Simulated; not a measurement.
# Se8Cu4Cd2Ge2, r2SCAN: a self-consistent calculation at fixed positions

Program: an electronic-structure code (development build), plane waves with its own PAW datasets. The cell is a known structure type with other elements put in, then strained and with its atoms displaced. It was generated, and needn't be a real material.

## Input

Lengths are in Å, energies in eV and positions fractional. Keys for the starting density, mixing and convergence are left out.

```yaml
crystal:
  lattice:
    - [8.013769, 0.104955, -0.015714]
    - [0.089441, 6.857513, -0.044199]
    - [-0.012868, -0.042473, 6.571566]
  atoms:
    - { symbol: Se, position: [0.228854, 0.327509, 0.364208] }
    - { symbol: Se, position: [0.281644, 0.647984, 0.862556] }
    - { symbol: Se, position: [0.751267, 0.366335, 0.320506] }
    - { symbol: Se, position: [0.720859, 0.680316, 0.869453] }
    - { symbol: Se, position: [0.003148, 0.204881, 0.85525] }
    - { symbol: Se, position: [0.507341, 0.82936, 0.345719] }
    - { symbol: Cu, position: [0.232545, 0.368809, 0.026629] }
    - { symbol: Cu, position: [0.231024, 0.715887, 0.511897] }
    - { symbol: Cu, position: [0.741352, 0.319683, 0.000488] }
    - { symbol: Cu, position: [0.717997, 0.67268, 0.49931] }
    - { symbol: Se, position: [0.98096, 0.85332, 0.372846] }
    - { symbol: Se, position: [0.500572, 0.131456, 0.891484] }
    - { symbol: Cd, position: [0.994502, 0.853203, 0.952994] }
    - { symbol: Cd, position: [0.515149, 0.179867, 0.507601] }
    - { symbol: Ge, position: [0.002451, 0.172397, 0.494676] }
    - { symbol: Ge, position: [0.508663, 0.814937, 0.957504] }
kpoints:
  mp_grid: { grid: [3, 3, 3], shift: [0.5, 0.5, 0.5] }
magnetization:
  spin_polarized: false
scf:
  occupations: { method: fermi_dirac }
  lower_state_search: "off"
hamiltonian:
  pseudopotentials: { kind: paw }
  xc: r2scan
basis:
  ecutwfc: 500
```

## Result

- Free energy: -95495.7078 eV per cell, -5968.4817 eV per atom (its zero depends on the PAW datasets)
- Energy extrapolated to zero smearing: -95495.7059 eV per cell
- Valence electrons: 272
- k-points at the start of the run: 14
- Spin: not polarised

Electrons near each atom are the smooth valence density's integral over a sphere (radii in Å: Se 1.40, Cu 1.40, Cd 1.40, Ge 1.40). The spheres may overlap, only waves up to 11 Å⁻¹ are summed, and the values aren't ionic charges.

| Atom | Electrons |
|---|---|
| Se 1 | 15.21 |
| Se 2 | 15.30 |
| Se 3 | 15.30 |
| Se 4 | 15.56 |
| Se 5 | 15.21 |
| Se 6 | 15.21 |
| Cu 7 | 18.70 |
| Cu 8 | 18.44 |
| Cu 9 | 18.76 |
| Cu 10 | 18.70 |
| Se 11 | 15.15 |
| Se 12 | 15.26 |
| Cd 13 | 18.74 |
| Cd 14 | 18.78 |
| Ge 15 | 13.07 |
| Ge 16 | 13.76 |

Long-wave Fourier components of the smooth valence density, as its integral over the cell times exp(-iG·r), in electrons:

| h k l | d, Å | Re | Im |
|---|---|---|---|
| 1 0 0 | 8.012 | -4.14 | 5.18 |
| 0 1 0 | 6.855 | -3.79 | 3.30 |
| 0 0 1 | 6.571 | 3.88 | 2.90 |
| 1 1 0 | 5.277 | 1.76 | -2.43 |
| 1 -1 0 | 5.143 | 2.44 | 6.60 |
| 1 0 -1 | 5.090 | 0.95 | 3.31 |
| 1 0 1 | 5.072 | 6.04 | 0.98 |
| 0 1 -1 | 4.774 | 4.35 | -19.1 |
| 0 1 1 | 4.714 | -17.2 | -6.81 |
| 1 1 -1 | 4.139 | 4.13 | -0.23 |
| 1 1 1 | 4.090 | 1.01 | 7.72 |
| 1 -1 1 | 4.064 | -6.04 | 10.0 |
| 1 -1 -1 | 4.036 | 2.04 | 14.9 |
| 2 0 0 | 4.006 | -7.98 | -20.4 |

This state isn't known to be the ground state.
